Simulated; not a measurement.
# W8, PBE: a self-consistent calculation at fixed positions

Program: an electronic-structure code (development build), plane waves with its own PAW datasets. The cell is disordered. It was generated, and needn't be a real material.

## Input

Lengths are in Å, energies in eV and positions fractional. Keys for the starting density, mixing and convergence are left out.

```yaml
crystal:
  lattice:
    - [5.866912, -0.785654, 0.911617]
    - [0.178231, 5.128102, -0.998395]
    - [0.298386, 0.598803, 4.974812]
  atoms:
    - { symbol: W, position: [0.37628, 0.477426, 0.973152] }
    - { symbol: W, position: [0.910747, 0.596634, 0.881555] }
    - { symbol: W, position: [0.303528, 0.922585, 0.771773] }
    - { symbol: W, position: [0.639016, 0.645382, 0.500369] }
    - { symbol: W, position: [0.098865, 0.759267, 0.342297] }
    - { symbol: W, position: [0.735449, 0.161895, 0.630191] }
    - { symbol: W, position: [0.243321, 0.32785, 0.492847] }
    - { symbol: W, position: [0.977629, 0.165081, 0.113573] }
kpoints:
  mp_grid: { grid: [3, 4, 4], shift: [0.5, 0.5, 0.5] }
magnetization:
  spin_polarized: false
scf:
  occupations: { method: fermi_dirac }
  lower_state_search: "off"
hamiltonian:
  pseudopotentials: { kind: paw }
  xc: pbe
basis:
  ecutwfc: 420
```

## Result

- Free energy: -83071.0728 eV per cell, -10383.8841 eV per atom (its zero depends on the PAW datasets)
- Energy extrapolated to zero smearing: -83070.9255 eV per cell
- Valence electrons: 112
- k-points at the start of the run: 24
- Spin: not polarised

Electrons near each atom are the smooth valence density's integral over a sphere (radii in Å: W 1.40). The spheres may overlap, only waves up to 11 Å⁻¹ are summed, and the values aren't ionic charges.

| Atom | Electrons |
|---|---|
| W 1 | 12.56 |
| W 2 | 12.47 |
| W 3 | 12.65 |
| W 4 | 12.51 |
| W 5 | 12.55 |
| W 6 | 12.41 |
| W 7 | 12.55 |
| W 8 | 12.50 |

Long-wave Fourier components of the smooth valence density, as its integral over the cell times exp(-iG·r), in electrons:

| h k l | d, Å | Re | Im |
|---|---|---|---|
| 1 0 0 | 5.838 | 10.6 | -9.25 |
| 0 1 0 | 5.181 | -10.1 | 1.03 |
| 0 0 1 | 4.919 | -6.69 | 11.2 |
| 1 0 1 | 4.164 | 3.57 | -17.0 |
| 1 -1 0 | 4.113 | 4.73 | 0.64 |
| 1 1 0 | 3.674 | 6.14 | -0.85 |
| 0 1 -1 | 3.655 | -3.58 | -3.15 |
| 0 1 1 | 3.486 | -3.13 | -0.20 |
| 1 0 -1 | 3.457 | 11.1 | 6.87 |
| 1 -1 1 | 3.456 | 4.48 | -10.3 |
| 1 1 1 | 3.070 | 8.42 | -6.98 |
| 1 -1 -1 | 2.922 | -7.52 | 10.5 |
| 2 0 0 | 2.919 | -8.49 | 4.15 |
| 1 1 -1 | 2.832 | 0.14 | 3.61 |

This state isn't known to be the ground state.
